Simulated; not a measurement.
# Sr4HgP2, a composed functional: a self-consistent calculation at fixed positions

Program: an electronic-structure code (development build), plane waves with its own PAW datasets. The cell is a known structure type with other elements put in, at an estimated volume. It was generated, and needn't be a real material.

## Input

Lengths are in Å, energies in eV and positions fractional. Keys for the starting density, mixing and convergence are left out.

```yaml
crystal:
  lattice:
    - [5.373908, 0.0, 0.0]
    - [-2.686954, 4.653946, 0.0]
    - [0.0, -3.102627, 9.102089]
  atoms:
    - { symbol: Sr, position: [0.2075, 0.415, 0.6225] }
    - { symbol: Sr, position: [0.7925, 0.585, 0.3775] }
    - { symbol: Hg, position: [0.0, 0.0, 0.0] }
    - { symbol: P, position: [0.0933, 0.1866, 0.2799] }
    - { symbol: P, position: [0.9067, 0.8134, 0.7201] }
    - { symbol: Sr, position: [0.4019, 0.8038, 0.2057] }
    - { symbol: Sr, position: [0.5981, 0.1962, 0.7943] }
kpoints:
  mp_grid: { grid: [4, 4, 2], shift: [0.0, 0.0, 0.5] }
magnetization:
  spin_polarized: false
scf:
  occupations: { method: fermi_dirac }
  lower_state_search: "off"
hamiltonian:
  pseudopotentials: { kind: paw }
  xc: { exchange: r2scan, correlation: pbe }
basis:
  ecutwfc: 500
```

## Result

- Free energy: -29567.6181 eV per cell, -4223.9454 eV per atom (its zero depends on the PAW datasets)
- Energy extrapolated to zero smearing: -29567.5467 eV per cell
- Valence electrons: 70
- k-points at the start of the run: 10
- Spin: not polarised

Electrons near each atom are the smooth valence density's integral over a sphere (radii in Å: Sr 1.40, Hg 1.40, P 1.39). The spheres may overlap, only waves up to 11 Å⁻¹ are summed, and the values aren't ionic charges.

| Atom | Electrons |
|---|---|
| Sr 1 | 8.03 |
| Sr 2 | 8.03 |
| Hg 3 | 18.59 |
| P 4 | 4.50 |
| P 5 | 4.50 |
| Sr 6 | 8.02 |
| Sr 7 | 8.02 |

Long-wave Fourier components of the smooth valence density, as its integral over the cell times exp(-iG·r), in electrons:

| h k l | d, Å | Re | Im |
|---|---|---|---|
| 0 0 1 | 9.102 | 9.28 | 0.00 |
| 1 0 0 | 4.588 | 14.2 | 0.00 |
| 1 -1 0 | 4.588 | 14.2 | 0.00 |
| 0 1 -1 | 4.588 | 14.2 | 0.00 |
| 0 0 2 | 4.551 | -0.77 | 0.00 |
| 1 0 -1 | 4.405 | 11.6 | 0.00 |
| 1 -1 1 | 4.405 | 11.6 | 0.00 |
| 0 1 0 | 4.405 | 11.6 | 0.00 |
| 0 1 -2 | 3.845 | 7.38 | 0.00 |
| 1 0 1 | 3.845 | 7.37 | 0.00 |
| 1 -1 -1 | 3.845 | 7.37 | 0.00 |
| 1 0 -2 | 3.542 | 30.4 | 0.00 |
| 1 -1 2 | 3.542 | 30.4 | 0.00 |
| 0 1 1 | 3.542 | 30.4 | 0.00 |

This state isn't known to be the ground state.
